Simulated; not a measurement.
# Li2AgSn, PBE: a self-consistent calculation at fixed positions

Program: an electronic-structure code (development build), plane waves with its own PAW datasets. The cell matches entry 1509449 of the Crystallography Open Database, at 0.985 times its volume per atom.

## Input

Lengths are in Å, energies in eV and positions fractional. Keys for the starting density, mixing and convergence are left out.

```yaml
crystal:
  lattice:
    - [0.0, 3.26627, 3.26627]
    - [3.26627, 0.0, 3.26627]
    - [3.26627, 3.26627, 0.0]
  atoms:
    - { symbol: Li, position: [0.5, 0.5, 0.5] }
    - { symbol: Ag, position: [0.75, 0.75, 0.75] }
    - { symbol: Li, position: [0.25, 0.25, 0.25] }
    - { symbol: Sn, position: [0.0, 0.0, 0.0] }
kpoints:
  mp_grid: { grid: [5, 5, 5], shift: [0.0, 0.0, 0.0] }
magnetization:
  spin_polarized: false
scf:
  occupations: { method: fermi_dirac }
  lower_state_search: "off"
hamiltonian:
  pseudopotentials: { kind: paw }
  xc: pbe
basis:
  ecutwfc: 420
```

## Result

- Free energy: -14025.6885 eV per cell, -3506.4221 eV per atom (its zero depends on the PAW datasets)
- Energy extrapolated to zero smearing: -14025.6695 eV per cell
- Valence electrons: 39
- k-points at the start of the run: 10
- Spin: not polarised

Electrons near each atom are the smooth valence density's integral over a sphere (radii in Å: Li 1.40, Ag 1.40, Sn 1.40). The spheres may overlap, only waves up to 11 Å⁻¹ are summed, and the values aren't ionic charges.

| Atom | Electrons |
|---|---|
| Li 1 | 2.67 |
| Ag 2 | 18.14 |
| Li 3 | 2.73 |
| Sn 4 | 12.32 |

Long-wave Fourier components of the smooth valence density, as its integral over the cell times exp(-iG·r), in electrons:

| h k l | d, Å | Re | Im |
|---|---|---|---|
| 0 0 1 | 3.772 | 7.60 | 12.4 |
| 0 1 0 | 3.772 | 7.60 | 12.4 |
| 1 0 0 | 3.772 | 7.60 | 12.4 |
| 1 1 1 | 3.772 | 7.60 | -12.4 |
| 0 1 1 | 3.266 | -4.62 | 0.00 |
| 1 0 1 | 3.266 | -4.62 | 0.00 |
| 1 1 0 | 3.266 | -4.62 | 0.00 |
| 0 1 -1 | 2.310 | 19.3 | 0.00 |
| 1 0 -1 | 2.310 | 19.3 | 0.00 |
| 1 1 2 | 2.310 | 19.3 | 0.00 |
| 1 2 1 | 2.310 | 19.3 | 0.00 |
| 1 -1 0 | 2.310 | 19.3 | 0.00 |
| 2 1 1 | 2.310 | 19.3 | 0.00 |
| 0 1 2 | 1.970 | 3.60 | -6.65 |

This state isn't known to be the ground state.
